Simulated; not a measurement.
# Fe2LuC2, PBE with spin-orbit coupling: a self-consistent calculation at fixed positions

Program: an electronic-structure code (development build), plane waves with its own PAW datasets. The cell is a known structure type with other elements put in, at an estimated volume. It was generated, and needn't be a real material.

## Input

Lengths are in Å, energies in eV and positions fractional. Keys for the starting density, mixing and convergence are left out.

```yaml
crystal:
  lattice:
    - [0.0, 3.497869, 0.0]
    - [3.497869, 0.0, 0.0]
    - [1.748935, 1.748935, -4.642499]
  atoms:
    - { symbol: Fe, position: [0.75, 0.25, 0.5], spin: 4, spin_axis: [0.33248, 0.33248, -0.88256] }
    - { symbol: Fe, position: [0.25, 0.75, 0.5], spin: -4, spin_axis: [0.33248, 0.33248, -0.88256] }
    - { symbol: Lu, position: [0.0, 0.0, 0.0] }
    - { symbol: C, position: [0.375, 0.375, 0.25] }
    - { symbol: C, position: [0.625, 0.625, 0.75] }
kpoints:
  mp_grid: { grid: [6, 6, 4], shift: [0.5, 0.5, 0.5] }
magnetization:
  noncollinear: true
  spin_orbit: true
scf:
  occupations: { method: methfessel_paxton, width: 0.0907 }
hamiltonian:
  pseudopotentials: { kind: paw_fr }
  xc: pbe
basis:
  ecutwfc: 420
```

## Result

- Free energy: -24212.7911 eV per cell, -4842.5582 eV per atom (its zero depends on the PAW datasets)
- Energy extrapolated to zero smearing: -24212.7915 eV per cell
- Valence electrons: 65
- k-points at the start of the run: 84
- Spin: spinor wavefunctions, with every site's spin moment under 0.01 μB

Electrons near each atom are the smooth valence density's integral over a sphere (radii in Å: Fe 1.40, Lu 1.40, C 1.06). The spheres may overlap, only waves up to 11 Å⁻¹ are summed, and the values aren't ionic charges.

| Atom | Electrons |
|---|---|
| Fe 1 | 16.40 |
| Fe 2 | 16.40 |
| Lu 3 | 22.96 |
| C 4 | 3.66 |
| C 5 | 3.66 |

Long-wave Fourier components of the smooth valence density, as its integral over the cell times exp(-iG·r), in electrons:

| h k l | d, Å | Re | Im |
|---|---|---|---|
| 0 0 1 | 4.643 | -6.68 | 0.00 |
| 0 1 1 | 3.273 | 14.5 | 0.00 |
| 1 0 1 | 3.273 | 14.5 | 0.00 |
| 0 1 0 | 3.273 | 14.5 | 0.00 |
| 1 0 0 | 3.273 | 14.5 | 0.00 |
| 1 -1 0 | 2.473 | -1.48 | 0.00 |
| 1 1 1 | 2.473 | -1.48 | 0.00 |
| 0 0 2 | 2.321 | 30.2 | 0.00 |
| 0 1 2 | 2.318 | 16.6 | 0.00 |
| 1 0 2 | 2.318 | 16.6 | 0.00 |
| 0 1 -1 | 2.318 | 16.6 | 0.00 |
| 1 0 -1 | 2.318 | 16.6 | 0.00 |
| 1 1 2 | 2.183 | 31.8 | 0.00 |
| 1 -1 1 | 2.183 | 31.8 | 0.00 |

This state isn't known to be the ground state.
